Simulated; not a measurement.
# C7H8, a composed functional: a self-consistent calculation at fixed positions

Program: an electronic-structure code (development build), plane waves with its own PAW datasets. The cell is a crystal's, with a point defect. It was generated, and needn't be a real material.

## Input

Lengths are in Å, energies in eV and positions fractional. Keys for the starting density, mixing and convergence are left out.

```yaml
crystal:
  lattice:
    - [5.932014, 0.113488, 0.020823]
    - [0.113488, 5.933017, -0.04849]
    - [0.020823, -0.04849, 5.99734]
  atoms:
    - { symbol: C, position: [0.058704, 0.061301, 0.052225] }
    - { symbol: C, position: [0.448473, 0.948999, 0.559083] }
    - { symbol: C, position: [0.554414, 0.445849, 0.944288] }
    - { symbol: C, position: [0.949935, 0.557436, 0.444847] }
    - { symbol: C, position: [0.947548, 0.93987, 0.946918] }
    - { symbol: C, position: [0.549096, 0.058669, 0.442858] }
    - { symbol: C, position: [0.053153, 0.440148, 0.557194] }
    - { symbol: H, position: [0.152, 0.152093, 0.148998] }
    - { symbol: H, position: [0.34354, 0.846969, 0.648738] }
    - { symbol: H, position: [0.654509, 0.341909, 0.850626] }
    - { symbol: H, position: [0.845216, 0.656844, 0.350389] }
    - { symbol: H, position: [0.851566, 0.850523, 0.849055] }
    - { symbol: H, position: [0.65411, 0.156335, 0.342809] }
    - { symbol: H, position: [0.35221, 0.646599, 0.148973] }
    - { symbol: H, position: [0.152462, 0.355325, 0.658555] }
kpoints:
  mp_grid: { grid: [3, 3, 3], shift: [0.5, 0.5, 0.5] }
magnetization:
  spin_polarized: false
scf:
  occupations: { method: gaussian, width: 0.0193 }
  lower_state_search: "off"
hamiltonian:
  pseudopotentials: { kind: paw }
  xc: { exchange: r2scan, correlation: pbe }
total_charge: -1
basis:
  ecutwfc: 500
```

## Result

- Free energy: -1872.0491 eV per cell, -124.8033 eV per atom (its zero depends on the PAW datasets)
- Energy extrapolated to zero smearing: -1872.0485 eV per cell
- Valence electrons: 37
- k-points at the start of the run: 14
- Spin: not polarised

Electrons near each atom are the smooth valence density's integral over a sphere (radii in Å: C 1.06, H 0.66). The spheres may overlap, only waves up to 11 Å⁻¹ are summed, and the values aren't ionic charges.

| Atom | Electrons |
|---|---|
| C 1 | 4.72 |
| C 2 | 4.75 |
| C 3 | 3.56 |
| C 4 | 4.77 |
| C 5 | 4.71 |
| C 6 | 4.73 |
| C 7 | 4.82 |
| H 8 | 1.00 |
| H 9 | 0.90 |
| H 10 | 0.98 |
| H 11 | 0.93 |
| H 12 | 0.98 |
| H 13 | 0.87 |
| H 14 | 0.46 |
| H 15 | 0.98 |

Long-wave Fourier components of the smooth valence density, as its integral over the cell times exp(-iG·r), in electrons:

| h k l | d, Å | Re | Im |
|---|---|---|---|
| 0 0 1 | 5.997 | -2.77 | 1.32 |
| 0 1 0 | 5.929 | 2.90 | -1.35 |
| 1 0 0 | 5.929 | 3.08 | 0.85 |
| 1 1 0 | 4.275 | -3.27 | 0.03 |
| 0 1 -1 | 4.251 | 2.55 | 0.08 |
| 1 0 1 | 4.232 | 2.84 | 0.05 |
| 1 0 -1 | 4.200 | 2.41 | 1.84 |
| 0 1 1 | 4.182 | 2.44 | -1.79 |
| 1 -1 0 | 4.114 | -2.29 | -2.03 |
| 1 1 -1 | 3.492 | 16.7 | -1.02 |
| 1 1 1 | 3.470 | 16.5 | 0.55 |
| 1 -1 1 | 3.419 | 16.7 | -0.89 |
| 1 -1 -1 | 3.367 | 17.2 | -2.08 |
| 0 0 2 | 2.998 | 11.4 | 1.63 |

This state isn't known to be the ground state.
